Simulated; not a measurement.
# Pr6Si6Co4, PBE: a self-consistent calculation at fixed positions

Program: an electronic-structure code (development build), plane waves with its own PAW datasets. The cell is a known structure type with other elements put in, at an estimated volume. It was generated, and needn't be a real material.

## Input

Lengths are in Å, energies in eV and positions fractional. Keys for the starting density, mixing and convergence are left out.

```yaml
crystal:
  lattice:
    - [4.381172, 0.0, 0.0]
    - [2.190586, -5.334114, 0.0]
    - [0.0, 0.0, -14.227527]
  atoms:
    - { symbol: Pr, position: [0.141, 0.718, 0.75] }
    - { symbol: Pr, position: [0.859, 0.282, 0.25] }
    - { symbol: Si, position: [0.85, 0.3, 0.75] }
    - { symbol: Si, position: [0.15, 0.7, 0.25] }
    - { symbol: Si, position: [0.1203, 0.7594, 0.9596] }
    - { symbol: Si, position: [0.8797, 0.2406, 0.4596] }
    - { symbol: Si, position: [0.8797, 0.2406, 0.0404] }
    - { symbol: Si, position: [0.1203, 0.7594, 0.5404] }
    - { symbol: Pr, position: [0.417, 0.166, 0.8895] }
    - { symbol: Pr, position: [0.583, 0.834, 0.3895] }
    - { symbol: Pr, position: [0.583, 0.834, 0.1105] }
    - { symbol: Pr, position: [0.417, 0.166, 0.6105] }
    - { symbol: Co, position: [0.7099, 0.5802, 0.9055] }
    - { symbol: Co, position: [0.2901, 0.4198, 0.4055] }
    - { symbol: Co, position: [0.2901, 0.4198, 0.0945] }
    - { symbol: Co, position: [0.7099, 0.5802, 0.5945] }
kpoints:
  mp_grid: { grid: [5, 4, 2], shift: [0.0, 0.5, 0.5] }
magnetization:
  spin_polarized: false
scf:
  occupations: { method: fermi_dirac }
  lower_state_search: "off"
hamiltonian:
  pseudopotentials: { kind: paw }
  xc: pbe
basis:
  ecutwfc: 420
```

## Result

- Free energy: -65933.1685 eV per cell, -4120.8230 eV per atom (its zero depends on the PAW datasets)
- Energy extrapolated to zero smearing: -65932.0211 eV per cell
- Valence electrons: 170
- k-points at the start of the run: 10
- Spin: not polarised

Electrons near each atom are the smooth valence density's integral over a sphere (radii in Å: Pr 1.40, Si 1.40, Co 1.39). The spheres may overlap, only waves up to 11 Å⁻¹ are summed, and the values aren't ionic charges.

| Atom | Electrons |
|---|---|
| Pr 1 | 10.43 |
| Pr 2 | 10.43 |
| Si 3 | 3.30 |
| Si 4 | 3.30 |
| Si 5 | 3.30 |
| Si 6 | 3.30 |
| Si 7 | 3.30 |
| Si 8 | 3.30 |
| Pr 9 | 10.45 |
| Pr 10 | 10.45 |
| Pr 11 | 10.45 |
| Pr 12 | 10.45 |
| Co 13 | 16.53 |
| Co 14 | 16.53 |
| Co 15 | 16.53 |
| Co 16 | 16.53 |

Long-wave Fourier components of the smooth valence density, as its integral over the cell times exp(-iG·r), in electrons:

| h k l | d, Å | Re | Im |
|---|---|---|---|
| 0 0 2 | 7.114 | 14.8 | 0.00 |
| 0 1 0 | 5.334 | -39.3 | 0.00 |
| 0 1 1 | 4.995 | -11.6 | 0.00 |
| 0 1 -1 | 4.995 | 11.6 | 0.00 |
| 0 1 2 | 4.268 | -10.8 | 0.00 |
| 0 1 -2 | 4.268 | -10.8 | 0.00 |
| 1 0 0 | 4.053 | -23.2 | 0.00 |
| 1 1 0 | 4.053 | -23.2 | 0.00 |
| 1 0 1 | 3.898 | -11.0 | 0.00 |
| 1 0 -1 | 3.898 | 11.0 | 0.00 |
| 1 1 1 | 3.898 | 11.0 | 0.00 |
| 1 1 -1 | 3.898 | -11.0 | 0.00 |
| 0 0 4 | 3.557 | -44.9 | 0.00 |
| 0 1 3 | 3.544 | 0.80 | 0.00 |

This state isn't known to be the ground state.
